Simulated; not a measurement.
# RuNaO2, PBE: a self-consistent calculation at fixed positions

Program: an electronic-structure code (development build), plane waves with its own PAW datasets. The cell is strained, with displaced atoms. It was generated, and needn't be a real material.

## Input

Lengths are in Å, energies in eV and positions fractional. Keys for the starting density, mixing and convergence are left out.

```yaml
crystal:
  lattice:
    - [1.531282, 2.654411, 0.067152]
    - [-1.500074, 2.636393, 0.030507]
    - [0.056341, -1.660902, 5.46449]
  atoms:
    - { symbol: Ru, position: [0.49755, 0.526473, 0.515879] }
    - { symbol: Na, position: [0.968311, 0.010281, 0.985483] }
    - { symbol: O, position: [0.207216, 0.23018, 0.70868] }
    - { symbol: O, position: [0.775073, 0.746375, 0.284785] }
kpoints:
  mp_grid: { grid: [7, 7, 4], shift: [0.5, 0.5, 0.5] }
magnetization:
  spin_polarized: false
scf:
  occupations: { method: fermi_dirac, width: 0.0957 }
  lower_state_search: "off"
hamiltonian:
  pseudopotentials: { kind: paw }
  xc: pbe
basis:
  ecutwfc: 420
```

## Result

- Free energy: -8499.0417 eV per cell, -2124.7604 eV per atom (its zero depends on the PAW datasets)
- Energy extrapolated to zero smearing: -8498.9741 eV per cell
- Valence electrons: 37
- k-points at the start of the run: 98
- Spin: not polarised

Electrons near each atom are the smooth valence density's integral over a sphere (radii in Å: Ru 1.40, Na 1.40, O 0.95). The spheres may overlap, only waves up to 11 Å⁻¹ are summed, and the values aren't ionic charges.

| Atom | Electrons |
|---|---|
| Ru 1 | 15.37 |
| Na 2 | 8.53 |
| O 3 | 5.73 |
| O 4 | 5.63 |

Long-wave Fourier components of the smooth valence density, as the integral over the cell of the density times exp(-iG·r), in electrons:

| h k l | d, Å | Re | Im |
|---|---|---|---|
| 0 0 1 | 5.493 | -8.06 | 1.98 |
| 0 0 2 | 2.747 | 7.41 | -0.91 |
| 1 0 0 | 2.625 | -0.54 | 1.21 |
| 1 1 -1 | 2.596 | -2.28 | 0.66 |
| 0 1 0 | 2.583 | -1.54 | 0.98 |
| 1 1 0 | 2.545 | 6.62 | -1.39 |
| 0 1 -1 | 2.496 | 6.40 | -1.89 |
| 1 0 -1 | 2.488 | 6.26 | 1.31 |
| 1 0 1 | 2.265 | 18.8 | 1.54 |
| 0 1 1 | 2.207 | 18.7 | -1.04 |
| 1 1 -2 | 2.189 | 18.9 | 0.65 |
| 1 1 1 | 2.100 | 2.25 | 3.26 |
| 0 1 -2 | 2.052 | 1.68 | -1.43 |
| 1 0 -2 | 2.023 | 1.07 | -1.15 |

This state isn't known to be the ground state.
